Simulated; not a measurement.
# Ba2Co4O4, PBE: a self-consistent calculation at fixed positions

Program: an electronic-structure code (development build), plane waves with its own PAW datasets. The cell is a known structure type with other elements put in, at an estimated volume. It was generated, and needn't be a real material.

## Input

Lengths are in Å, energies in eV and positions fractional. Keys for the starting density, mixing and convergence are left out.

```yaml
crystal:
  lattice:
    - [0.0, 5.70448267, 0.0]
    - [5.70448267, 0.0, 0.0]
    - [2.85224134, 2.85224134, -5.01659561]
  atoms:
    - { symbol: Ba, position: [0.875, 0.125, 0.75] }
    - { symbol: Ba, position: [0.125, 0.875, 0.25] }
    - { symbol: Co, position: [0.5, 0.5, 0.0] }
    - { symbol: Co, position: [0.5, 0.0, 0.5] }
    - { symbol: Co, position: [0.0, 0.5, 0.0] }
    - { symbol: Co, position: [0.5, 0.5, 0.5] }
    - { symbol: O, position: [0.385, 0.135, 0.73] }
    - { symbol: O, position: [0.135, 0.385, 0.23] }
    - { symbol: O, position: [0.615, 0.865, 0.27] }
    - { symbol: O, position: [0.865, 0.615, 0.77] }
kpoints:
  mp_grid: { grid: [4, 4, 4], shift: [0.0, 0.0, 0.5] }
magnetization:
  spin_polarized: true
  magnetic_field: -273.29
scf:
  occupations: { method: methfessel_paxton, width: 0.0699 }
hamiltonian:
  pseudopotentials: { kind: paw }
  xc: pbe
basis:
  ecutwfc: 420
```

## Result

- Free energy: -34674.8157 eV per cell, -3467.4816 eV per atom (its zero depends on the PAW datasets)
- Energy extrapolated to zero smearing: -34674.8162 eV per cell
- Valence electrons: 112
- k-points at the start of the run: 11
- Spin: collinear
- Total spin moment of the cell: about -8.0 μB

Electrons near each atom are the smooth valence density's integral over a sphere (radii in Å: Ba 1.40, Co 1.39, O 0.95). The spheres may overlap, only waves up to 11 Å⁻¹ are summed, and the values aren't ionic charges. The spin moments are the program's own, from other spheres that don't overlap.

| Atom | Electrons | Spin moment, μB |
|---|---|---|
| Ba 1 | 7.36 | 0.01 |
| Ba 2 | 7.36 | 0.01 |
| Co 3 | 16.89 | -1.74 |
| Co 4 | 16.89 | -1.74 |
| Co 5 | 16.89 | -1.74 |
| Co 6 | 16.89 | -1.74 |
| O 7 | 5.70 | -0.13 |
| O 8 | 5.70 | -0.13 |
| O 9 | 5.70 | -0.13 |
| O 10 | 5.70 | -0.13 |

Long-wave Fourier components of the smooth valence density, as its integral over the cell times exp(-iG·r), in electrons:

| h k l | d, Å | Re | Im |
|---|---|---|---|
| 0 1 0 | 4.959 | -21.9 | 0.00 |
| 1 0 0 | 4.959 | -21.9 | 0.00 |
| 0 1 1 | 4.959 | -21.9 | 0.00 |
| 1 0 1 | 4.959 | 21.9 | 0.00 |
| 1 1 0 | 3.143 | -10.7 | 0.00 |
| 1 -1 1 | 3.143 | 10.7 | 0.00 |
| 1 -1 -1 | 3.143 | -10.7 | 0.00 |
| 1 1 2 | 3.143 | 10.7 | 0.00 |
| 0 1 2 | 2.885 | -31.1 | 0.00 |
| 0 1 -1 | 2.885 | -31.1 | 0.00 |
| 1 0 2 | 2.885 | -31.1 | 0.00 |
| 1 0 -1 | 2.885 | 31.1 | 0.00 |
| 0 2 1 | 2.852 | 23.4 | 0.00 |
| 2 0 1 | 2.852 | -23.4 | 0.00 |

This state isn't known to be the ground state.
